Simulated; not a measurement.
# Cu3O7PrBa2, PBE: a self-consistent calculation at fixed positions

Program: an electronic-structure code (development build), plane waves with its own PAW datasets. The cell is a slab in vacuum. It was generated, and needn't be a real material.

## Input

Lengths are in Å, energies in eV and positions fractional. Keys for the starting density, mixing and convergence are left out.

```yaml
crystal:
  lattice:
    - [3.851369, 0.0, 0.0]
    - [-0.230955, -3.75958, 0.0]
    - [0.0, 0.0, 19.851283]
  atoms:
    - { symbol: Cu, position: [0.953754, 0.117, 0.251645] }
    - { symbol: Cu, position: [0.922827, 0.223039, 0.431047] }
    - { symbol: O, position: [0.980383, 0.490637, 0.054708] }
    - { symbol: Pr, position: [0.445309, 0.673305, 0.331309] }
    - { symbol: O, position: [0.468541, 0.166241, 0.26511] }
    - { symbol: O, position: [0.441778, 0.21774, 0.414362] }
    - { symbol: O, position: [0.987813, 0.055093, 0.146944] }
    - { symbol: O, position: [0.894224, 0.272161, 0.537281] }
    - { symbol: O, position: [0.906834, 0.640163, 0.271782] }
    - { symbol: O, position: [0.917579, 0.730866, 0.429062] }
    - { symbol: Ba, position: [0.502372, 0.606799, 0.157602] }
    - { symbol: Ba, position: [0.412591, 0.751334, 0.530632] }
    - { symbol: Cu, position: [0.015672, 0.049204, 0.051291] }
kpoints:
  mp_grid: { grid: [5, 5, 1], shift: [0.0, 0.0, 0.0] }
magnetization:
  spin_polarized: false
scf:
  occupations: { method: fermi_dirac, width: 0.1172 }
  lower_state_search: "off"
hamiltonian:
  pseudopotentials: { kind: paw }
  xc: pbe
basis:
  ecutwfc: 420
```

## Result

- Free energy: -42683.6860 eV per cell, -3283.3605 eV per atom (its zero depends on the PAW datasets)
- Energy extrapolated to zero smearing: -42683.3801 eV per cell
- Valence electrons: 132
- k-points at the start of the run: 13
- Spin: not polarised

Electrons near each atom are the smooth valence density's integral over a sphere (radii in Å: Cu 1.40, O 0.95, Pr 1.40, Ba 1.40). The spheres may overlap, only waves up to 11 Å⁻¹ are summed, and the values aren't ionic charges.

| Atom | Electrons |
|---|---|
| Cu 1 | 19.48 |
| Cu 2 | 19.45 |
| O 3 | 5.66 |
| Pr 4 | 10.62 |
| O 5 | 5.74 |
| O 6 | 5.65 |
| O 7 | 5.66 |
| O 8 | 5.57 |
| O 9 | 5.78 |
| O 10 | 5.66 |
| Ba 11 | 7.50 |
| Ba 12 | 7.43 |
| Cu 13 | 19.27 |

Long-wave Fourier components of the smooth valence density, as the integral over the cell of the density times exp(-iG·r), in electrons:

| h k l | d, Å | Re | Im |
|---|---|---|---|
| 0 0 1 | 19.851 | -18.3 | -72.9 |
| 0 0 2 | 9.926 | 10.2 | 2.32 |
| 0 0 3 | 6.617 | -1.83 | -14.5 |
| 0 0 4 | 4.963 | 20.3 | -10.1 |
| 0 0 5 | 3.970 | 0.37 | -39.2 |
| 1 0 0 | 3.844 | 41.8 | 12.1 |
| 1 0 1 | 3.774 | 17.8 | -27.7 |
| 1 0 -1 | 3.774 | 3.46 | 12.4 |
| 0 1 0 | 3.760 | 20.7 | -24.0 |
| 0 1 1 | 3.694 | -2.73 | -6.62 |
| 0 1 -1 | 3.694 | 22.1 | 19.9 |
| 1 0 2 | 3.585 | 11.2 | -8.57 |
| 1 0 -2 | 3.585 | 19.2 | 8.88 |
| 0 1 2 | 3.516 | 4.06 | -13.2 |

This state isn't known to be the ground state. Spin polarisation was switched off, and a magnetic state may lie much lower.
